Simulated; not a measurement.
# Lu2O8Cr2, PBE: a self-consistent calculation at fixed positions

Program: an electronic-structure code (development build), plane waves with its own PAW datasets. The cell matches entry 7222222 of the Crystallography Open Database, at 1.007 times its volume per atom.

## Input

Lengths are in Å, energies in eV and positions fractional. Keys for the starting density, mixing and convergence are left out.

```yaml
crystal:
  lattice:
    - [-3.517231, 3.517231, 3.101995]
    - [3.517231, -3.517231, 3.101995]
    - [3.517231, 3.517231, -3.101995]
  atoms:
    - { symbol: Lu, position: [0.0, 0.0, 0.0] }
    - { symbol: Lu, position: [0.75, 0.25, 0.5] }
    - { symbol: O, position: [0.511, 0.331, 0.18] }
    - { symbol: O, position: [0.081, 0.401, 0.32] }
    - { symbol: O, position: [0.151, 0.331, 0.82] }
    - { symbol: O, position: [0.081, 0.761, 0.68] }
    - { symbol: O, position: [0.239, 0.919, 0.32] }
    - { symbol: O, position: [0.669, 0.489, 0.82] }
    - { symbol: O, position: [0.599, 0.919, 0.68] }
    - { symbol: O, position: [0.669, 0.849, 0.18] }
    - { symbol: Cr, position: [0.5, 0.5, 0.0] }
    - { symbol: Cr, position: [0.25, 0.75, 0.5] }
kpoints:
  mp_grid: { grid: [4, 4, 4], shift: [0.0, 0.0, 0.0] }
magnetization:
  spin_polarized: false
scf:
  occupations: { method: fermi_dirac }
  lower_state_search: "off"
hamiltonian:
  pseudopotentials: { kind: paw }
  xc: pbe
basis:
  ecutwfc: 420
```

## Result

- Free energy: -40770.3097 eV per cell, -3397.5258 eV per atom (its zero depends on the PAW datasets)
- Energy extrapolated to zero smearing: -40770.1619 eV per cell
- Valence electrons: 126
- k-points at the start of the run: 13
- Spin: not polarised

Electrons near each atom are the smooth valence density's integral over a sphere (radii in Å: Lu 1.40, O 0.95, Cr 1.40). The spheres may overlap, only waves up to 11 Å⁻¹ are summed, and the values aren't ionic charges.

| Atom | Electrons |
|---|---|
| Lu 1 | 22.87 |
| Lu 2 | 22.87 |
| O 3 | 5.78 |
| O 4 | 5.78 |
| O 5 | 5.78 |
| O 6 | 5.78 |
| O 7 | 5.78 |
| O 8 | 5.78 |
| O 9 | 5.78 |
| O 10 | 5.78 |
| Cr 11 | 16.98 |
| Cr 12 | 16.98 |

Long-wave Fourier components of the smooth valence density, as its integral over the cell times exp(-iG·r), in electrons:

| h k l | d, Å | Re | Im |
|---|---|---|---|
| 1 0 -1 | 4.653 | 7.25 | -7.25 |
| 0 1 0 | 4.653 | 7.25 | -7.25 |
| 0 1 -1 | 4.653 | 7.25 | 7.25 |
| 1 0 0 | 4.653 | 7.25 | 7.25 |
| 1 -1 -1 | 3.517 | 64.4 | 0.00 |
| 1 -1 1 | 3.517 | 64.4 | 0.00 |
| 2 -1 -1 | 2.806 | 0.63 | 0.63 |
| 0 1 1 | 2.806 | 0.63 | 0.63 |
| 0 1 -2 | 2.806 | 0.63 | -0.63 |
| 1 0 1 | 2.806 | 0.63 | -0.63 |
| 1 0 -2 | 2.806 | 0.63 | 0.63 |
| 1 -2 0 | 2.806 | 0.63 | -0.63 |
| 1 -2 1 | 2.806 | 0.63 | 0.63 |
| 2 -1 0 | 2.806 | 0.63 | -0.63 |

This state isn't known to be the ground state.
